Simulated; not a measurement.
# Ru3La, HSE06: a self-consistent calculation at fixed positions

Program: an electronic-structure code (development build), plane waves with its own PAW datasets. The cell is a known structure type with other elements put in, at an estimated volume. It was generated, and needn't be a real material.

## Input

Lengths are in Å, energies in eV and positions fractional. Keys for the starting density, mixing and convergence are left out.

```yaml
crystal:
  lattice:
    - [0.0, 3.662779, 3.662779]
    - [3.662779, 0.0, 3.662779]
    - [3.662779, 3.662779, 0.0]
  atoms:
    - { symbol: Ru, position: [0.5, 0.5, 0.5] }
    - { symbol: La, position: [0.0, 0.0, 0.0] }
    - { symbol: Ru, position: [0.25, 0.25, 0.25] }
    - { symbol: Ru, position: [0.75, 0.75, 0.75] }
kpoints:
  mp_grid: { grid: [3, 3, 3], shift: [0, 0, 0] }
magnetization:
  spin_polarized: false
scf:
  occupations: { method: fermi_dirac }
hamiltonian:
  pseudopotentials: { kind: paw }
  xc: hse06
basis:
  ecutwfc: 420
```

## Result

The hybrid ran on the mesh above. Its free energy and density were then corrected to a 4×4×4 mesh, by adding the change that a PBE run showed between the two meshes.

- Free energy: -23889.8048 eV per cell, -5972.4512 eV per atom (its zero depends on the PAW datasets)
- Valence electrons: 59
- k-points at the start of the run: 4
- Spin: not polarised

Electrons near each atom are the smooth valence density's integral over a sphere (radii in Å: Ru 1.40, La 1.40). The spheres may overlap, only waves up to 11 Å⁻¹ are summed, and the values aren't ionic charges.

| Atom | Electrons |
|---|---|
| Ru 1 | 14.50 |
| La 2 | 8.12 |
| Ru 3 | 14.69 |
| Ru 4 | 14.69 |

Long-wave Fourier components of the smooth valence density, as its integral over the cell times exp(-iG·r), in electrons:

| h k l | d, Å | Re | Im |
|---|---|---|---|
| 1 1 1 | 4.229 | -5.97 | 0.00 |
| 0 1 0 | 4.229 | -5.97 | 0.00 |
| 1 0 0 | 4.229 | -5.97 | 0.00 |
| 0 0 1 | 4.229 | -5.97 | 0.00 |
| 0 1 1 | 3.663 | -6.03 | 0.00 |
| 1 0 1 | 3.663 | -6.03 | 0.00 |
| 1 1 0 | 3.663 | -6.03 | 0.00 |
| 0 1 -1 | 2.590 | 27.7 | 0.00 |
| 1 0 -1 | 2.590 | 27.7 | 0.00 |
| 1 1 2 | 2.590 | 27.7 | 0.00 |
| 1 2 1 | 2.590 | 27.7 | 0.00 |
| 1 -1 0 | 2.590 | 27.7 | 0.00 |
| 2 1 1 | 2.590 | 27.7 | 0.00 |
| 0 1 2 | 2.209 | -4.69 | 0.00 |

This state isn't known to be the ground state.
